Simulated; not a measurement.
# Pb2Zn2, PBE: a self-consistent calculation at fixed positions

Program: an electronic-structure code (development build), plane waves with its own PAW datasets. The cell is a known structure type with other elements put in, then strained and with its atoms displaced. It was generated, and needn't be a real material.

## Input

Lengths are in Å, energies in eV and positions fractional. Keys for the starting density, mixing and convergence are left out.

```yaml
crystal:
  lattice:
    - [2.260857, 4.08837, -0.043474]
    - [-2.335974, 4.131739, -0.094464]
    - [0.082201, -0.128386, 7.431569]
  atoms:
    - { symbol: Pb, position: [0.376197, 0.276453, 0.351928] }
    - { symbol: Pb, position: [0.663083, 0.702796, 0.881389] }
    - { symbol: Zn, position: [0.353618, 0.355317, 0.0353] }
    - { symbol: Zn, position: [0.645151, 0.655804, 0.532213] }
kpoints:
  mp_grid: { grid: [5, 5, 3], shift: [0.5, 0.0, 0.5] }
magnetization:
  spin_polarized: false
scf:
  occupations: { method: fermi_dirac }
  lower_state_search: "off"
hamiltonian:
  pseudopotentials: { kind: paw }
  xc: pbe
basis:
  ecutwfc: 420
```

## Result

- Free energy: -30448.4878 eV per cell, -7612.1220 eV per atom (its zero depends on the PAW datasets)
- Energy extrapolated to zero smearing: -30448.4289 eV per cell
- Valence electrons: 52
- k-points at the start of the run: 38
- Spin: not polarised

Electrons near each atom are the smooth valence density's integral over a sphere (radii in Å: Pb 1.40, Zn 1.40). The spheres may overlap, only waves up to 11 Å⁻¹ are summed, and the values aren't ionic charges.

| Atom | Electrons |
|---|---|
| Pb 1 | 12.03 |
| Pb 2 | 12.00 |
| Zn 3 | 11.22 |
| Zn 4 | 11.04 |

Long-wave Fourier components of the smooth valence density, as its integral over the cell times exp(-iG·r), in electrons:

| h k l | d, Å | Re | Im |
|---|---|---|---|
| 0 0 1 | 7.427 | 1.67 | -1.74 |
| 1 1 0 | 4.108 | -17.5 | 0.88 |
| 0 1 0 | 4.042 | -15.7 | 0.09 |
| 1 0 0 | 3.980 | -23.4 | 1.39 |
| 0 0 2 | 3.713 | 15.1 | 9.85 |
| 1 1 -1 | 3.647 | -14.8 | 8.08 |
| 0 1 -1 | 3.604 | 14.3 | -2.80 |
| 1 1 1 | 3.544 | 13.0 | 8.10 |
| 1 0 1 | 3.512 | -12.4 | -3.08 |
| 1 0 -1 | 3.505 | 13.4 | -7.05 |
| 0 1 1 | 3.498 | -17.0 | -3.60 |
| 1 1 -2 | 2.802 | -3.51 | 4.43 |
| 0 1 -2 | 2.784 | -8.15 | 2.04 |
| 1 0 2 | 2.719 | -9.15 | -2.13 |

This state isn't known to be the ground state.
